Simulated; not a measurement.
# Rb2Cl6V2, PBE +U: a self-consistent calculation at fixed positions

Program: an electronic-structure code (development build), plane waves with its own PAW datasets. The cell is strained, with displaced atoms. It was generated, and needn't be a real material.

## Input

Lengths are in Å, energies in eV and positions fractional. Keys for the starting density, mixing and convergence are left out.

```yaml
crystal:
  lattice:
    - [7.089802, -0.018926, 0.053883]
    - [-3.561292, 6.1551, -0.0179]
    - [0.045737, 0.008862, 5.957764]
  atoms:
    - { symbol: Rb, position: [0.308158, 0.679806, 0.744159] }
    - { symbol: Rb, position: [0.668478, 0.358132, 0.254574] }
    - { symbol: Cl, position: [0.145344, 0.307302, 0.263432] }
    - { symbol: Cl, position: [0.839163, 0.176904, 0.75652] }
    - { symbol: Cl, position: [0.681068, 0.851019, 0.257974] }
    - { symbol: Cl, position: [0.844396, 0.686276, 0.724709] }
    - { symbol: Cl, position: [0.160643, 0.83002, 0.26159] }
    - { symbol: Cl, position: [0.338998, 0.16114, 0.716699] }
    - { symbol: V, position: [0.028758, 0.986174, 0.007581], spin: 2.0 }
    - { symbol: V, position: [0.014069, 0.005987, 0.49126], spin: 2.0 }
kpoints:
  mp_grid: { grid: [3, 3, 3], shift: [0.0, 0.5, 0.0] }
magnetization:
  spin_polarized: true
scf:
  occupations: { method: fermi_dirac }
hamiltonian:
  pseudopotentials: { kind: paw }
  xc: pbe
  hubbard:
    projectors: all-electron-ortho-atomic
    sites:
      - { species: V, l: d, u_eff: 1.22 }
      - { species: Cl, l: p, u_eff: 0.0 }
    v: [{ species: [V, Cl], l: [d, p], v: 1.13, r_cut: 2.758 }]
basis:
  ecutwfc: 420
```

## Result

- Free energy: -18851.6715 eV per cell, -1885.1671 eV per atom (its zero depends on the PAW datasets)
- Energy extrapolated to zero smearing: -18851.6714 eV per cell
- Valence electrons: 86
- k-points at the start of the run: 14
- Spin: collinear
- Total spin moment of the cell: about 0.0 μB

Electrons near each atom are the smooth valence density's integral over a sphere (radii in Å: Rb 1.40, Cl 1.28, V 1.40). The spheres may overlap, only waves up to 11 Å⁻¹ are summed, and the values aren't ionic charges. The spin moments are the program's own, from other spheres that don't overlap.

| Atom | Electrons | Spin moment, μB |
|---|---|---|
| Rb 1 | 7.44 | 0.00 |
| Rb 2 | 7.44 | 0.00 |
| Cl 3 | 6.30 | 0.02 |
| Cl 4 | 6.21 | 0.01 |
| Cl 5 | 6.24 | 0.01 |
| Cl 6 | 6.27 | 0.00 |
| Cl 7 | 6.31 | -0.01 |
| Cl 8 | 6.26 | 0.01 |
| V 9 | 11.98 | -2.25 |
| V 10 | 12.27 | 2.17 |

Long-wave Fourier components of the smooth valence density, as its integral over the cell times exp(-iG·r), in electrons:

| h k l | d, Å | Re | Im |
|---|---|---|---|
| 1 -1 0 | 6.155 | 20.7 | -5.20 |
| 0 1 0 | 6.146 | 23.1 | 0.94 |
| 1 0 0 | 6.127 | 24.2 | -2.82 |
| 0 0 1 | 5.957 | -3.66 | -1.28 |
| 1 -1 1 | 4.306 | -2.58 | -4.03 |
| 1 0 1 | 4.303 | 2.45 | -1.06 |
| 0 1 1 | 4.284 | -2.12 | 0.46 |
| 0 1 -1 | 4.271 | 1.74 | 1.64 |
| 1 -1 -1 | 4.256 | -0.12 | 2.75 |
| 1 0 -1 | 4.240 | -2.66 | 0.96 |
| 1 -2 0 | 3.555 | 18.9 | -0.52 |
| 2 -1 0 | 3.545 | 18.4 | -1.84 |
| 1 1 0 | 3.539 | 20.0 | -2.26 |
| 2 -2 0 | 3.078 | 1.65 | -6.63 |

This state isn't known to be the ground state.
